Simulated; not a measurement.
# K4Be6Te2, PBE: a self-consistent calculation at fixed positions

Program: an electronic-structure code (development build), plane waves with its own PAW datasets. The cell is a known structure type with other elements put in, then strained and with its atoms displaced. It was generated, and needn't be a real material.

## Input

Lengths are in Å, energies in eV and positions fractional. Keys for the starting density, mixing and convergence are left out.

```yaml
crystal:
  lattice:
    - [3.169697, 5.475521, -0.001978]
    - [-3.189728, 5.487086, 0.001637]
    - [-0.004069, -0.000222, 7.157032]
  atoms:
    - { symbol: K, position: [0.994823, 0.007364, 0.009775] }
    - { symbol: Be, position: [0.266672, 0.120016, 0.262253] }
    - { symbol: Be, position: [0.638006, 0.249168, 0.263128] }
    - { symbol: Be, position: [0.114691, 0.626904, 0.245798] }
    - { symbol: Be, position: [0.73091, 0.882116, 0.739077] }
    - { symbol: Be, position: [0.383016, 0.721092, 0.726478] }
    - { symbol: Be, position: [0.899252, 0.389719, 0.745113] }
    - { symbol: K, position: [0.340903, 0.328466, 0.636316] }
    - { symbol: K, position: [0.662152, 0.654446, 0.365457] }
    - { symbol: Te, position: [0.326207, 0.336918, 0.134315] }
    - { symbol: Te, position: [0.688308, 0.662675, 0.860375] }
    - { symbol: K, position: [0.99277, 0.007983, 0.496257] }
kpoints:
  mp_grid: { grid: [4, 3, 3], shift: [0.0, 0.0, 0.5] }
magnetization:
  spin_polarized: false
scf:
  occupations: { method: fermi_dirac }
  lower_state_search: "off"
hamiltonian:
  pseudopotentials: { kind: paw }
  xc: pbe
basis:
  ecutwfc: 420
```

## Result

- Free energy: -20640.8303 eV per cell, -1720.0692 eV per atom (its zero depends on the PAW datasets)
- Energy extrapolated to zero smearing: -20640.6635 eV per cell
- Valence electrons: 80
- k-points at the start of the run: 19
- Spin: not polarised

Electrons near each atom are the smooth valence density's integral over a sphere (radii in Å: K 1.40, Be 1.31, Te 1.40). The spheres may overlap, only waves up to 11 Å⁻¹ are summed, and the values aren't ionic charges.

| Atom | Electrons |
|---|---|
| K 1 | 8.00 |
| Be 2 | 2.46 |
| Be 3 | 2.08 |
| Be 4 | 2.47 |
| Be 5 | 2.75 |
| Be 6 | 1.98 |
| Be 7 | 2.72 |
| K 8 | 7.98 |
| K 9 | 7.97 |
| Te 10 | 14.91 |
| Te 11 | 14.98 |
| K 12 | 8.08 |

Long-wave Fourier components of the smooth valence density, as its integral over the cell times exp(-iG·r), in electrons:

| h k l | d, Å | Re | Im |
|---|---|---|---|
| 0 0 1 | 7.157 | 7.49 | -0.31 |
| 0 1 0 | 5.510 | -6.91 | -1.05 |
| 1 0 0 | 5.492 | -4.26 | 1.19 |
| 1 1 0 | 5.481 | -6.94 | 0.32 |
| 0 1 1 | 4.368 | -13.3 | -0.65 |
| 0 1 -1 | 4.364 | 5.52 | 0.49 |
| 1 0 -1 | 4.359 | 8.41 | -0.08 |
| 1 0 1 | 4.355 | -12.1 | -0.19 |
| 1 1 -1 | 4.352 | -13.5 | 2.90 |
| 1 1 1 | 4.351 | 3.44 | -1.04 |
| 0 0 2 | 3.579 | 1.56 | -0.71 |
| 1 -1 0 | 3.180 | 39.3 | -0.52 |
| 1 2 0 | 3.173 | 39.3 | -0.21 |
| 2 1 0 | 3.163 | 39.1 | -1.19 |

This state isn't known to be the ground state.
